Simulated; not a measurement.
# FeF6Rb2Na, r2SCAN: a self-consistent calculation at fixed positions

Program: an electronic-structure code (development build), plane waves with its own PAW datasets. The cell is disordered. It was generated, and needn't be a real material.

## Input

Lengths are in Å, energies in eV and positions fractional. Keys for the starting density, mixing and convergence are left out.

```yaml
crystal:
  lattice:
    - [5.292677, -0.025571, -0.452701]
    - [0.649387, 5.719996, 0.568005]
    - [-0.606491, -0.183501, 5.640571]
  atoms:
    - { symbol: Fe, position: [0.393557, 0.984716, 0.15301] }
    - { symbol: F, position: [0.632989, 0.586124, 0.23739] }
    - { symbol: F, position: [0.309249, 0.804478, 0.538415] }
    - { symbol: F, position: [0.273018, 0.601912, 0.079366] }
    - { symbol: F, position: [0.000341, 0.900403, 0.101428] }
    - { symbol: F, position: [0.907302, 0.272375, 0.570703] }
    - { symbol: F, position: [0.55381, 0.71719, 0.960665] }
    - { symbol: Rb, position: [0.404353, 0.350139, 0.716029] }
    - { symbol: Rb, position: [0.823965, 0.820643, 0.618788] }
    - { symbol: Na, position: [0.992973, 0.337828, 0.18119] }
kpoints:
  mp_grid: { grid: [4, 3, 3], shift: [0.0, 0.0, 0.0] }
magnetization:
  spin_polarized: false
scf:
  occupations: { method: fermi_dirac, width: 0.1154 }
  lower_state_search: "off"
hamiltonian:
  pseudopotentials: { kind: paw }
  xc: r2scan
basis:
  ecutwfc: 500
```

## Result

- Free energy: -17383.1890 eV per cell, -1738.3189 eV per atom (its zero depends on the PAW datasets)
- Energy extrapolated to zero smearing: -17383.0364 eV per cell
- Valence electrons: 85
- k-points at the start of the run: 19
- Spin: not polarised

Electrons near each atom are the smooth valence density's integral over a sphere (radii in Å: Fe 1.40, F 0.96, Rb 1.40, Na 1.40). The spheres may overlap, only waves up to 11 Å⁻¹ are summed, and the values aren't ionic charges.

| Atom | Electrons |
|---|---|
| Fe 1 | 14.80 |
| F 2 | 6.62 |
| F 3 | 6.65 |
| F 4 | 6.68 |
| F 5 | 6.63 |
| F 6 | 6.69 |
| F 7 | 6.64 |
| Rb 8 | 7.48 |
| Rb 9 | 7.51 |
| Na 10 | 8.25 |

Long-wave Fourier components of the smooth valence density, as its integral over the cell times exp(-iG·r), in electrons:

| h k l | d, Å | Re | Im |
|---|---|---|---|
| 0 1 0 | 5.741 | 3.11 | 12.8 |
| 0 0 1 | 5.556 | 10.2 | -14.9 |
| 1 0 0 | 5.182 | -7.01 | -8.10 |
| 1 0 -1 | 4.229 | -2.22 | -8.12 |
| 0 1 1 | 4.149 | 4.69 | 3.39 |
| 1 1 0 | 4.079 | 1.19 | -19.1 |
| 0 1 -1 | 3.852 | -1.76 | 11.3 |
| 1 -1 0 | 3.650 | -3.65 | 7.24 |
| 1 0 1 | 3.464 | -12.5 | -7.55 |
| 1 1 -1 | 3.462 | 12.7 | -6.33 |
| 1 -1 -1 | 3.350 | 5.01 | -8.77 |
| 1 1 1 | 3.138 | -19.8 | 2.52 |
| 0 2 0 | 2.870 | -4.24 | 12.9 |
| 1 -1 1 | 2.819 | -0.44 | 9.74 |

This state isn't known to be the ground state.
